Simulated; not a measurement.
# BrSi2Rh2, LDA: a self-consistent calculation at fixed positions

Program: an electronic-structure code (development build), plane waves with its own PAW datasets. The cell is a known structure type with other elements put in, at an estimated volume. It was generated, and needn't be a real material.

## Input

Lengths are in Å, energies in eV and positions fractional. Keys for the starting density, mixing and convergence are left out.

```yaml
crystal:
  lattice:
    - [0.0, 4.18041326, 0.0]
    - [4.18041326, 0.0, 0.0]
    - [2.09020663, 2.09020663, -4.9924288]
  atoms:
    - { symbol: Br, position: [0.0, 0.0, 0.0] }
    - { symbol: Si, position: [0.385, 0.385, 0.23] }
    - { symbol: Si, position: [0.615, 0.615, 0.77] }
    - { symbol: Rh, position: [0.75, 0.25, 0.5], spin: 1, spin_axis: [0.1469, -0.62885, -0.76353] }
    - { symbol: Rh, position: [0.25, 0.75, 0.5], spin: 1, spin_axis: [-0.22474, 0.31653, 0.92158] }
kpoints:
  mp_grid: { grid: [5, 5, 4], shift: [0.5, 0.5, 0.5] }
magnetization:
  noncollinear: true
  spin_orbit: false
scf:
  occupations: { method: methfessel_paxton, width: 0.2528 }
hamiltonian:
  pseudopotentials: { kind: paw }
  xc: lda
basis:
  ecutwfc: 420
```

## Result

- Free energy: -16469.4955 eV per cell, -3293.8991 eV per atom (its zero depends on the PAW datasets)
- Energy extrapolated to zero smearing: -16469.4940 eV per cell
- Valence electrons: 49
- k-points at the start of the run: 30
- Spin: spinor wavefunctions, with every site's spin moment under 0.01 μB

Electrons near each atom are the smooth valence density's integral over a sphere (radii in Å: Br 1.40, Si 1.40, Rh 1.40). The spheres may overlap, only waves up to 11 Å⁻¹ are summed, and the values aren't ionic charges.

| Atom | Electrons |
|---|---|
| Br 1 | 5.95 |
| Si 2 | 3.53 |
| Si 3 | 3.53 |
| Rh 4 | 16.29 |
| Rh 5 | 16.29 |

Long-wave Fourier components of the smooth valence density, as its integral over the cell times exp(-iG·r), in electrons:

| h k l | d, Å | Re | Im |
|---|---|---|---|
| 0 0 1 | 4.992 | -22.8 | 0.00 |
| 0 1 0 | 3.856 | 1.35 | 0.00 |
| 0 1 1 | 3.856 | 1.35 | 0.00 |
| 1 0 0 | 3.856 | 1.35 | 0.00 |
| 1 0 1 | 3.856 | 1.35 | 0.00 |
| 1 1 1 | 2.956 | -16.4 | 0.00 |
| 1 -1 0 | 2.956 | -16.4 | 0.00 |
| 0 1 2 | 2.604 | 2.83 | 0.00 |
| 0 1 -1 | 2.604 | 2.83 | 0.00 |
| 1 0 2 | 2.604 | 2.83 | 0.00 |
| 1 0 -1 | 2.604 | 2.83 | 0.00 |
| 1 1 0 | 2.544 | 20.3 | 0.00 |
| 1 1 2 | 2.544 | 20.3 | 0.00 |
| 1 -1 1 | 2.544 | 20.3 | 0.00 |

This state isn't known to be the ground state.
